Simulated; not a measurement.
# C4Zn2N4, r2SCAN: a self-consistent calculation at fixed positions

Program: an electronic-structure code (development build), plane waves with its own PAW datasets. The cell matches entry 4124708 of the Crystallography Open Database, at 1.010 times its volume per atom.

## Input

Lengths are in Å, energies in eV and positions fractional. Keys for the starting density, mixing and convergence are left out.

```yaml
crystal:
  lattice:
    - [5.920373, 0.0, 0.0]
    - [0.0, 5.920373, 0.0]
    - [0.0, 0.0, 5.920373]
  atoms:
    - { symbol: C, position: [0.1882, 0.1882, 0.1882] }
    - { symbol: C, position: [0.1882, 0.8118, 0.8118] }
    - { symbol: C, position: [0.8118, 0.8118, 0.1882] }
    - { symbol: C, position: [0.8118, 0.1882, 0.8118] }
    - { symbol: Zn, position: [0.0, 0.0, 0.0] }
    - { symbol: Zn, position: [0.5, 0.5, 0.5] }
    - { symbol: "N", position: [0.3007, 0.3007, 0.3007] }
    - { symbol: "N", position: [0.3007, 0.6993, 0.6993] }
    - { symbol: "N", position: [0.6993, 0.6993, 0.3007] }
    - { symbol: "N", position: [0.6993, 0.3007, 0.6993] }
kpoints:
  mp_grid: { grid: [3, 3, 3], shift: [0.5, 0.5, 0.5] }
magnetization:
  spin_polarized: false
scf:
  occupations: { method: fermi_dirac }
  lower_state_search: "off"
hamiltonian:
  pseudopotentials: { kind: paw }
  xc: r2scan
basis:
  ecutwfc: 500
```

## Result

- Free energy: -9195.3119 eV per cell, -919.5312 eV per atom (its zero depends on the PAW datasets)
- Energy extrapolated to zero smearing: -9195.3119 eV per cell
- Valence electrons: 60
- k-points at the start of the run: 4
- Spin: not polarised

Electrons near each atom are the smooth valence density's integral over a sphere (radii in Å: C 1.06, Zn 1.40, N 1.02). The spheres may overlap, only waves up to 11 Å⁻¹ are summed, and the values aren't ionic charges.

| Atom | Electrons |
|---|---|
| C 1 | 4.64 |
| C 2 | 4.64 |
| C 3 | 4.64 |
| C 4 | 4.64 |
| Zn 5 | 12.25 |
| Zn 6 | 11.40 |
| N 7 | 5.36 |
| N 8 | 5.36 |
| N 9 | 5.36 |
| N 10 | 5.36 |

Long-wave Fourier components of the smooth valence density, as its integral over the cell times exp(-iG·r), in electrons:

| h k l | d, Å | Re | Im |
|---|---|---|---|
| 0 0 1 | 5.920 | -0.37 | 0.00 |
| 0 1 0 | 5.920 | -0.37 | 0.00 |
| 1 0 0 | 5.920 | -0.37 | 0.00 |
| 0 1 1 | 4.186 | 22.7 | 0.00 |
| 0 1 -1 | 4.186 | 22.7 | 0.00 |
| 1 0 1 | 4.186 | 22.7 | 0.00 |
| 1 0 -1 | 4.186 | 22.7 | 0.00 |
| 1 1 0 | 4.186 | 22.7 | 0.00 |
| 1 -1 0 | 4.186 | 22.7 | 0.00 |
| 1 1 1 | 3.418 | 0.27 | 20.8 |
| 1 1 -1 | 3.418 | 0.27 | -20.8 |
| 1 -1 1 | 3.418 | 0.27 | -20.8 |
| 1 -1 -1 | 3.418 | 0.27 | 20.8 |
| 0 0 2 | 2.960 | -0.19 | 0.00 |

This state isn't known to be the ground state.
